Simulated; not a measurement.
# Se4CrNb2, r2SCAN +U: a self-consistent calculation at fixed positions

Program: an electronic-structure code (development build), plane waves with its own PAW datasets. The cell is strained, with displaced atoms. It was generated, and needn't be a real material.

## Input

Lengths are in Å, energies in eV and positions fractional. Keys for the starting density, mixing and convergence are left out.

```yaml
crystal:
  lattice:
    - [-0.035678, 3.465109, -0.079792]
    - [3.979108, -1.89924, 5.782287]
    - [2.992805, 0.094786, -5.714871]
  atoms:
    - { symbol: Se, position: [0.616006, 0.269871, 0.983476] }
    - { symbol: Se, position: [0.351688, 0.732303, 0.022409] }
    - { symbol: Cr, position: [0.009155, 0.003242, 0.000591] }
    - { symbol: Se, position: [0.875912, 0.785635, 0.526069] }
    - { symbol: Se, position: [0.084451, 0.202656, 0.464315] }
    - { symbol: Nb, position: [0.243571, 0.489838, 0.29091] }
    - { symbol: Nb, position: [0.776321, 0.501327, 0.671592] }
kpoints:
  mp_grid: { grid: [6, 3, 3], shift: [0.0, 0.0, 0.0] }
magnetization:
  spin_polarized: true
scf:
  occupations: { method: fermi_dirac }
hamiltonian:
  pseudopotentials: { kind: paw }
  xc: r2scan
  hubbard:
    projectors: all-electron-ortho-atomic
    sites:
      - { species: Cr, l: d, u_eff: 3.71 }
      - { species: Nb, l: d, u_eff: 1.05 }
    double_counting: amf
basis:
  ecutwfc: 500
```

## Result

- Free energy: -34430.2319 eV per cell, -4918.6046 eV per atom (its zero depends on the PAW datasets)
- Energy extrapolated to zero smearing: -34430.2012 eV per cell
- Valence electrons: 104
- k-points at the start of the run: 28
- Spin: collinear
- Total spin moment of the cell: about 0.4 μB

Electrons near each atom are the smooth valence density's integral over a sphere (radii in Å: Se 1.40, Cr 1.40, Nb 1.40). The spheres may overlap, only waves up to 11 Å⁻¹ are summed, and the values aren't ionic charges. The spin moments are the program's own, from other spheres that don't overlap.

| Atom | Electrons | Spin moment, μB |
|---|---|---|
| Se 1 | 15.35 | 0.00 |
| Se 2 | 15.21 | -0.01 |
| Cr 3 | 13.17 | 0.07 |
| Se 4 | 15.27 | -0.01 |
| Se 5 | 15.25 | 0.00 |
| Nb 6 | 11.47 | 0.09 |
| Nb 7 | 11.39 | 0.10 |

Long-wave Fourier components of the smooth valence density, as the integral over the cell of the density times exp(-iG·r), in electrons:

| h k l | d, Å | Re | Im |
|---|---|---|---|
| 0 1 0 | 6.170 | -5.24 | -0.56 |
| 0 1 -1 | 5.722 | 12.1 | -1.07 |
| 0 0 1 | 5.708 | 4.77 | -2.34 |
| 0 2 -1 | 3.472 | 3.50 | 0.93 |
| 0 1 1 | 3.463 | 5.07 | -0.18 |
| 1 -1 0 | 3.368 | 12.2 | -0.32 |
| 1 0 0 | 3.300 | 14.0 | -0.01 |
| 0 1 -2 | 3.224 | 8.74 | -2.38 |
| 1 -1 1 | 3.089 | -4.08 | -2.89 |
| 0 2 0 | 3.085 | -17.5 | -0.73 |
| 1 0 -1 | 3.013 | -5.82 | -5.55 |
| 0 2 -2 | 2.861 | -39.0 | 0.53 |
| 0 0 2 | 2.854 | 40.1 | -1.83 |
| 1 -2 1 | 2.803 | 27.2 | 2.58 |

This state isn't known to be the ground state.
